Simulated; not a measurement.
# TiRu2Ga2, r2SCAN: a self-consistent calculation at fixed positions

Program: an electronic-structure code (development build), plane waves with its own PAW datasets. The cell is a known structure type with other elements put in, then strained and with its atoms displaced. It was generated, and needn't be a real material.

## Input

Lengths are in Å, energies in eV and positions fractional. Keys for the starting density, mixing and convergence are left out.

```yaml
crystal:
  lattice:
    - [0.032894, 3.966989, 0.006931]
    - [3.947583, 0.032894, 0.002784]
    - [1.987044, 1.991989, -4.535728]
  atoms:
    - { symbol: Ti, position: [0.00045, 0.000562, 0.990897] }
    - { symbol: Ru, position: [0.750437, 0.253349, 0.494034] }
    - { symbol: Ru, position: [0.246596, 0.741313, 0.505567] }
    - { symbol: Ga, position: [0.374765, 0.371029, 0.255779] }
    - { symbol: Ga, position: [0.625564, 0.625609, 0.758156] }
kpoints:
  mp_grid: { grid: [5, 5, 4], shift: [0.5, 0.0, 0.5] }
magnetization:
  spin_polarized: false
scf:
  occupations: { method: fermi_dirac }
  lower_state_search: "off"
hamiltonian:
  pseudopotentials: { kind: paw }
  xc: r2scan
basis:
  ecutwfc: 500
```

## Result

- Free energy: -21865.4777 eV per cell, -4373.0955 eV per atom (its zero depends on the PAW datasets)
- Energy extrapolated to zero smearing: -21865.4271 eV per cell
- Valence electrons: 70
- k-points at the start of the run: 50
- Spin: not polarised

Electrons near each atom are the smooth valence density's integral over a sphere (radii in Å: Ti 1.40, Ru 1.40, Ga 1.40). The spheres may overlap, only waves up to 11 Å⁻¹ are summed, and the values aren't ionic charges.

| Atom | Electrons |
|---|---|
| Ti 1 | 10.54 |
| Ru 2 | 15.69 |
| Ru 3 | 15.69 |
| Ga 4 | 13.36 |
| Ga 5 | 13.23 |

Long-wave Fourier components of the smooth valence density, as its integral over the cell times exp(-iG·r), in electrons:

| h k l | d, Å | Re | Im |
|---|---|---|---|
| 0 0 1 | 4.541 | -16.1 | 0.50 |
| 1 0 0 | 3.640 | -5.58 | -0.01 |
| 1 0 1 | 3.630 | -5.48 | 1.10 |
| 0 1 0 | 3.622 | -6.54 | -0.19 |
| 0 1 1 | 3.618 | -6.17 | 0.93 |
| 1 1 1 | 2.821 | 6.14 | -0.76 |
| 1 -1 0 | 2.775 | 6.18 | -0.06 |
| 1 0 -1 | 2.410 | 16.3 | 0.11 |
| 0 1 -1 | 2.404 | 18.3 | 0.27 |
| 1 0 2 | 2.402 | 15.9 | -0.33 |
| 0 1 2 | 2.400 | 17.2 | -0.17 |
| 1 1 0 | 2.400 | 20.7 | 0.37 |
| 1 1 2 | 2.393 | 21.4 | 1.02 |
| 1 -1 -1 | 2.369 | 20.9 | -0.44 |

This state isn't known to be the ground state.
